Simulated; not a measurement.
# Tm2Te2, PBE: a self-consistent calculation at fixed positions

Program: an electronic-structure code (development build), plane waves with its own PAW datasets. The cell matches entry 9008753 of the Crystallography Open Database, at 1.038 times its volume per atom.

## Input

Lengths are in Å, energies in eV and positions fractional. Keys for the starting density, mixing and convergence are left out.

```yaml
crystal:
  lattice:
    - [0.0, 6.11823608, 6.11823608]
    - [3.05911804, 0.0, 3.05911804]
    - [3.05911804, 3.05911804, 0.0]
  atoms:
    - { symbol: Tm, position: [0.0, 0.0, 0.0] }
    - { symbol: Tm, position: [0.5, 0.0, 0.0] }
    - { symbol: Te, position: [0.25, 0.5, 0.5] }
    - { symbol: Te, position: [0.75, 0.5, 0.5] }
kpoints:
  mp_grid: { grid: [3, 5, 5], shift: [0.0, 0.5, 0.5] }
magnetization:
  spin_polarized: true
scf:
  occupations: { method: fermi_dirac, width: 0.0369 }
hamiltonian:
  pseudopotentials: { kind: paw }
  xc: pbe
basis:
  ecutwfc: 420
```

## Result

- Free energy: -39789.0870 eV per cell, -9947.2718 eV per atom (its zero depends on the PAW datasets)
- Energy extrapolated to zero smearing: -39789.0631 eV per cell
- Valence electrons: 78
- k-points at the start of the run: 24
- Spin: collinear
- Total spin moment of the cell: about 2.3 μB

Electrons near each atom are the smooth valence density's integral over a sphere (radii in Å: Tm 1.40, Te 1.40). The spheres may overlap, only waves up to 11 Å⁻¹ are summed, and the values aren't ionic charges. The spin moments are the program's own, from other spheres that don't overlap.

| Atom | Electrons | Spin moment, μB |
|---|---|---|
| Tm 1 | 20.84 | 1.19 |
| Tm 2 | 20.84 | 1.19 |
| Te 3 | 14.31 | 0.00 |
| Te 4 | 14.31 | 0.00 |

Long-wave Fourier components of the smooth valence density, as its integral over the cell times exp(-iG·r), in electrons:

| h k l | d, Å | Re | Im |
|---|---|---|---|
| 0 0 1 | 3.532 | 12.8 | 0.00 |
| 0 1 0 | 3.532 | 12.8 | 0.00 |
| 2 0 0 | 3.532 | 12.8 | 0.00 |
| 2 1 1 | 3.532 | 12.8 | 0.00 |
| 0 1 1 | 3.059 | 51.1 | 0.00 |
| 2 0 1 | 3.059 | 51.1 | 0.00 |
| 2 1 0 | 3.059 | 51.1 | 0.00 |
| 0 1 -1 | 2.163 | 38.3 | 0.00 |
| 2 0 -1 | 2.163 | 38.3 | 0.00 |
| 2 1 2 | 2.163 | 38.3 | 0.00 |
| 2 2 1 | 2.163 | 38.3 | 0.00 |
| 2 -1 0 | 2.163 | 38.3 | 0.00 |
| 4 1 1 | 2.163 | 38.3 | 0.00 |
| 0 1 2 | 1.845 | 11.0 | 0.00 |

This state isn't known to be the ground state. An open f shell has many self-consistent states, and a run often ends in a higher one.
